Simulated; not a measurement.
# Si4Pt4Hf4, r2SCAN: a self-consistent calculation at fixed positions

Program: an electronic-structure code (development build), plane waves with its own PAW datasets. The cell is a crystal's, with a point defect. It was generated, and needn't be a real material.

## Input

Lengths are in Å, energies in eV and positions fractional. Keys for the starting density, mixing and convergence are left out.

```yaml
crystal:
  lattice:
    - [6.353148, 0.055069, 0.026494]
    - [0.032651, 3.835433, 0.025768]
    - [0.030366, 0.049811, 7.54119]
  atoms:
    - { symbol: Si, position: [0.716801, 0.174081, 0.61981] }
    - { symbol: Si, position: [0.780005, 0.728467, 0.11707] }
    - { symbol: Si, position: [0.240994, 0.343067, 0.880687] }
    - { symbol: Pt, position: [0.246365, 0.786302, 0.377652] }
    - { symbol: Hf, position: [0.000888, 0.295363, 0.131441] }
    - { symbol: Hf, position: [0.465303, 0.756391, 0.670556] }
    - { symbol: Hf, position: [0.519112, 0.227866, 0.330249] }
    - { symbol: Hf, position: [0.936562, 0.768911, 0.864338] }
    - { symbol: Pt, position: [0.149548, 0.306073, 0.557142] }
    - { symbol: Pt, position: [0.355913, 0.750127, 0.059571] }
    - { symbol: Si, position: [0.63077, 0.230176, 0.971512] }
    - { symbol: Pt, position: [0.879962, 0.802637, 0.43656] }
kpoints:
  mp_grid: { grid: [3, 5, 3], shift: [0.5, 0.0, 0.0] }
magnetization:
  spin_polarized: false
scf:
  occupations: { method: gaussian, width: 0.207 }
  lower_state_search: "off"
hamiltonian:
  pseudopotentials: { kind: paw }
  xc: r2scan
basis:
  ecutwfc: 500
```

## Result

- Free energy: -115636.3423 eV per cell, -9636.3619 eV per atom (its zero depends on the PAW datasets)
- Energy extrapolated to zero smearing: -115636.2849 eV per cell
- Valence electrons: 192
- k-points at the start of the run: 23
- Spin: not polarised

Electrons near each atom are the smooth valence density's integral over a sphere (radii in Å: Si 1.40, Pt 1.40, Hf 1.40). The spheres may overlap, only waves up to 11 Å⁻¹ are summed, and the values aren't ionic charges.

| Atom | Electrons |
|---|---|
| Si 1 | 4.13 |
| Si 2 | 4.79 |
| Si 3 | 4.21 |
| Pt 4 | 17.90 |
| Hf 5 | 24.66 |
| Hf 6 | 24.30 |
| Hf 7 | 24.26 |
| Hf 8 | 24.58 |
| Pt 9 | 17.45 |
| Pt 10 | 17.46 |
| Si 11 | 3.75 |
| Pt 12 | 17.47 |

Long-wave Fourier components of the smooth valence density, as the integral over the cell of the density times exp(-iG·r), in electrons:

| h k l | d, Å | Re | Im |
|---|---|---|---|
| 0 0 1 | 7.540 | -12.4 | -14.8 |
| 1 0 0 | 6.352 | 8.61 | -18.6 |
| 1 0 1 | 4.878 | 16.6 | 8.66 |
| 1 0 -1 | 4.839 | 26.6 | 7.74 |
| 0 1 0 | 3.835 | 2.80 | 23.6 |
| 0 0 2 | 3.770 | 5.48 | 3.60 |
| 0 1 1 | 3.437 | -42.9 | 1.87 |
| 0 1 -1 | 3.400 | 29.5 | 3.58 |
| 1 1 0 | 3.308 | -3.67 | 0.96 |
| 1 -1 0 | 3.258 | -9.11 | 10.4 |
| 1 0 2 | 3.254 | 5.63 | -2.89 |
| 1 0 -2 | 3.231 | 35.9 | -12.1 |
| 2 0 0 | 3.176 | 44.0 | 25.9 |
| 1 1 1 | 3.047 | 10.1 | -19.7 |

This state isn't known to be the ground state.
